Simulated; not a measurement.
# Ru2Te6, a composed functional: a self-consistent calculation at fixed positions

Program: an electronic-structure code (development build), plane waves with its own PAW datasets. The cell is a known structure type with other elements put in, at an estimated volume. It was generated, and needn't be a real material.

## Input

Lengths are in Å, energies in eV and positions fractional. Keys for the starting density, mixing and convergence are left out.

```yaml
crystal:
  lattice:
    - [0.0, -3.756428, 5.516398]
    - [3.064622, -2.172275, -5.516398]
    - [4.202407, 2.172275, 5.516398]
  atoms:
    - { symbol: Ru, position: [0.0, 0.0, 0.0] }
    - { symbol: Ru, position: [0.5, 0.5, 0.5] }
    - { symbol: Te, position: [0.4, 0.9, 0.75] }
    - { symbol: Te, position: [0.1, 0.25, 0.75] }
    - { symbol: Te, position: [0.75, 0.6, 0.75] }
    - { symbol: Te, position: [0.6, 0.1, 0.25] }
    - { symbol: Te, position: [0.9, 0.75, 0.25] }
    - { symbol: Te, position: [0.25, 0.4, 0.25] }
kpoints:
  mp_grid: { grid: [3, 3, 3], shift: [0.0, 0.0, 0.0] }
magnetization:
  spin_polarized: false
scf:
  occupations: { method: tetrahedron }
  lower_state_search: "off"
hamiltonian:
  pseudopotentials: { kind: paw }
  xc:
    exchange: { pbe: { weight: 1.0, kappa: 0.919, mu: 0.2288 } }
    correlation: { pbe: { weight: 1.0, beta: 0.0583 } }
basis:
  ecutwfc: 420
```

## Result

- Free energy: -53745.0334 eV per cell, -6718.1292 eV per atom (its zero depends on the PAW datasets)
- Valence electrons: 128
- k-points at the start of the run: 6
- Spin: not polarised

Electrons near each atom are the smooth valence density's integral over a sphere (radii in Å: Ru 1.40, Te 1.40). The spheres may overlap, only waves up to 11 Å⁻¹ are summed, and the values aren't ionic charges.

| Atom | Electrons |
|---|---|
| Ru 1 | 15.21 |
| Ru 2 | 15.21 |
| Te 3 | 14.00 |
| Te 4 | 14.00 |
| Te 5 | 14.00 |
| Te 6 | 14.00 |
| Te 7 | 14.00 |
| Te 8 | 14.00 |

Long-wave Fourier components of the smooth valence density, as its integral over the cell times exp(-iG·r), in electrons:

| h k l | d, Å | Re | Im |
|---|---|---|---|
| 1 0 1 | 4.900 | 30.5 | 0.00 |
| 0 1 -1 | 4.900 | 30.5 | 0.00 |
| 1 -1 0 | 4.900 | 30.5 | 0.00 |
| 0 1 1 | 3.609 | 18.6 | 0.00 |
| 1 0 -1 | 3.609 | 18.6 | 0.00 |
| 1 -1 2 | 3.609 | 18.6 | 0.00 |
| 1 1 0 | 3.337 | -9.06 | 0.00 |
| 2 -1 1 | 3.337 | -9.06 | 0.00 |
| 1 -2 1 | 3.337 | -9.06 | 0.00 |
| 0 0 2 | 3.081 | -37.6 | 0.00 |
| 1 1 1 | 2.934 | 47.0 | 0.00 |
| 1 1 -1 | 2.934 | -47.0 | 0.00 |
| 2 -1 0 | 2.934 | 47.0 | 0.00 |
| 2 -1 2 | 2.934 | -47.0 | 0.00 |

This state isn't known to be the ground state.
